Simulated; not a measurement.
# SnCoS4Cu2, r2SCAN: a self-consistent calculation at fixed positions

Program: an electronic-structure code (development build), plane waves with its own PAW datasets. The cell matches entry 1533607 of the Crystallography Open Database, at 0.968 times its volume per atom.

## Input

Lengths are in Å, energies in eV and positions fractional. Keys for the starting density, mixing and convergence are left out.

```yaml
crystal:
  lattice:
    - [-2.66903854, 2.66903854, 5.33698881]
    - [2.66903854, -2.66903854, 5.33698881]
    - [2.66903854, 2.66903854, -5.33698881]
  atoms:
    - { symbol: Sn, position: [0.5, 0.5, 0.0] }
    - { symbol: Co, position: [0.0, 0.0, 0.0], spin: 3.0 }
    - { symbol: S, position: [0.3753, 0.3753, 0.4842] }
    - { symbol: S, position: [0.6247, 0.1089, 0.0] }
    - { symbol: S, position: [0.8911, 0.8911, 0.5158] }
    - { symbol: S, position: [0.1089, 0.6247, 0.0] }
    - { symbol: Cu, position: [0.75, 0.25, 0.5], spin: 1.0 }
    - { symbol: Cu, position: [0.25, 0.75, 0.5], spin: 1.0 }
kpoints:
  mp_grid: { grid: [4, 4, 5], shift: [0.5, 0.5, 0.5] }
magnetization:
  spin_polarized: true
scf:
  occupations: { method: fermi_dirac }
hamiltonian:
  pseudopotentials: { kind: paw }
  xc: r2scan
basis:
  ecutwfc: 500
```

## Result

- Free energy: -28059.5892 eV per cell, -3507.4487 eV per atom (its zero depends on the PAW datasets)
- Energy extrapolated to zero smearing: -28059.5828 eV per cell
- Valence electrons: 93
- k-points at the start of the run: 26
- Spin: collinear
- Total spin moment of the cell: about 3.0 μB

Electrons near each atom are the smooth valence density's integral over a sphere (radii in Å: Sn 1.40, Co 1.39, S 1.32, Cu 1.40). The spheres may overlap, only waves up to 11 Å⁻¹ are summed, and the values aren't ionic charges. The spin moments are the program's own, from other spheres that don't overlap.

| Atom | Electrons | Spin moment, μB |
|---|---|---|
| Sn 1 | 12.40 | 0.01 |
| Co 2 | 16.52 | 2.30 |
| S 3 | 5.52 | 0.06 |
| S 4 | 5.52 | 0.06 |
| S 5 | 5.52 | 0.06 |
| S 6 | 5.52 | 0.06 |
| Cu 7 | 18.92 | 0.08 |
| Cu 8 | 18.92 | 0.08 |

Long-wave Fourier components of the smooth valence density, as its integral over the cell times exp(-iG·r), in electrons:

| h k l | d, Å | Re | Im |
|---|---|---|---|
| 1 1 -1 | 5.337 | -9.99 | 0.00 |
| 0 1 0 | 4.774 | 4.57 | 0.00 |
| 0 1 -1 | 4.774 | 4.57 | 0.00 |
| 1 0 0 | 4.774 | 4.57 | 0.00 |
| 1 0 -1 | 4.774 | 4.57 | 0.00 |
| 0 0 1 | 3.775 | -8.57 | 0.00 |
| 1 -1 0 | 3.775 | -8.57 | 0.00 |
| 0 2 -1 | 3.082 | 50.4 | -11.0 |
| 1 1 0 | 3.082 | 50.4 | 11.0 |
| 1 1 -2 | 3.082 | 50.4 | 11.0 |
| 2 0 -1 | 3.082 | 50.4 | -11.0 |
| 1 2 -2 | 2.961 | 4.07 | 0.00 |
| 1 2 -1 | 2.961 | 4.07 | 0.00 |
| 2 1 -2 | 2.961 | 4.07 | 0.00 |

This state isn't known to be the ground state.
